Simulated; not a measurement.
# TiCs2Cl6, PBE: a self-consistent calculation at fixed positions

Program: an electronic-structure code (development build), plane waves with its own PAW datasets. The cell matches entry 1010194 of the Crystallography Open Database, at 0.970 times its volume per atom.

## Input

Lengths are in Å, energies in eV and positions fractional. Keys for the starting density, mixing and convergence are left out.

```yaml
crystal:
  lattice:
    - [0.0, 5.058297, 5.058297]
    - [5.058297, 0.0, 5.058297]
    - [5.058297, 5.058297, 0.0]
  atoms:
    - { symbol: Ti, position: [0.0, 0.0, 0.0] }
    - { symbol: Cs, position: [0.25, 0.25, 0.25] }
    - { symbol: Cs, position: [0.75, 0.75, 0.75] }
    - { symbol: Cl, position: [0.77, 0.23, 0.23] }
    - { symbol: Cl, position: [0.23, 0.77, 0.23] }
    - { symbol: Cl, position: [0.23, 0.77, 0.77] }
    - { symbol: Cl, position: [0.77, 0.23, 0.77] }
    - { symbol: Cl, position: [0.23, 0.23, 0.77] }
    - { symbol: Cl, position: [0.77, 0.77, 0.23] }
kpoints:
  mp_grid: { grid: [3, 3, 3], shift: [0.0, 0.0, 0.0] }
magnetization:
  spin_polarized: false
scf:
  occupations: { method: fermi_dirac }
  lower_state_search: "off"
hamiltonian:
  pseudopotentials: { kind: paw }
  xc: pbe
basis:
  ecutwfc: 420
```

## Result

- Free energy: -20334.7584 eV per cell, -2259.4176 eV per atom (its zero depends on the PAW datasets)
- Energy extrapolated to zero smearing: -20334.7584 eV per cell
- Valence electrons: 72
- k-points at the start of the run: 4
- Spin: not polarised

Electrons near each atom are the smooth valence density's integral over a sphere (radii in Å: Ti 1.40, Cs 1.40, Cl 1.28). The spheres may overlap, only waves up to 11 Å⁻¹ are summed, and the values aren't ionic charges.

| Atom | Electrons |
|---|---|
| Ti 1 | 11.16 |
| Cs 2 | 6.69 |
| Cs 3 | 6.69 |
| Cl 4 | 6.24 |
| Cl 5 | 6.24 |
| Cl 6 | 6.24 |
| Cl 7 | 6.24 |
| Cl 8 | 6.24 |
| Cl 9 | 6.24 |

Long-wave Fourier components of the smooth valence density, as its integral over the cell times exp(-iG·r), in electrons:

| h k l | d, Å | Re | Im |
|---|---|---|---|
| 0 0 1 | 5.841 | 14.5 | 0.00 |
| 0 1 0 | 5.841 | 14.5 | 0.00 |
| 1 0 0 | 5.841 | 14.5 | 0.00 |
| 1 1 1 | 5.841 | 14.5 | 0.00 |
| 0 1 1 | 5.058 | 9.32 | 0.00 |
| 1 0 1 | 5.058 | 9.32 | 0.00 |
| 1 1 0 | 5.058 | 9.32 | 0.00 |
| 0 1 -1 | 3.577 | 7.99 | 0.00 |
| 1 0 -1 | 3.577 | 7.99 | 0.00 |
| 1 1 2 | 3.577 | 7.99 | 0.00 |
| 1 2 1 | 3.577 | 7.99 | 0.00 |
| 1 -1 0 | 3.577 | 7.99 | 0.00 |
| 2 1 1 | 3.577 | 7.99 | 0.00 |
| 0 1 2 | 3.050 | 6.33 | 0.00 |

This state isn't known to be the ground state.
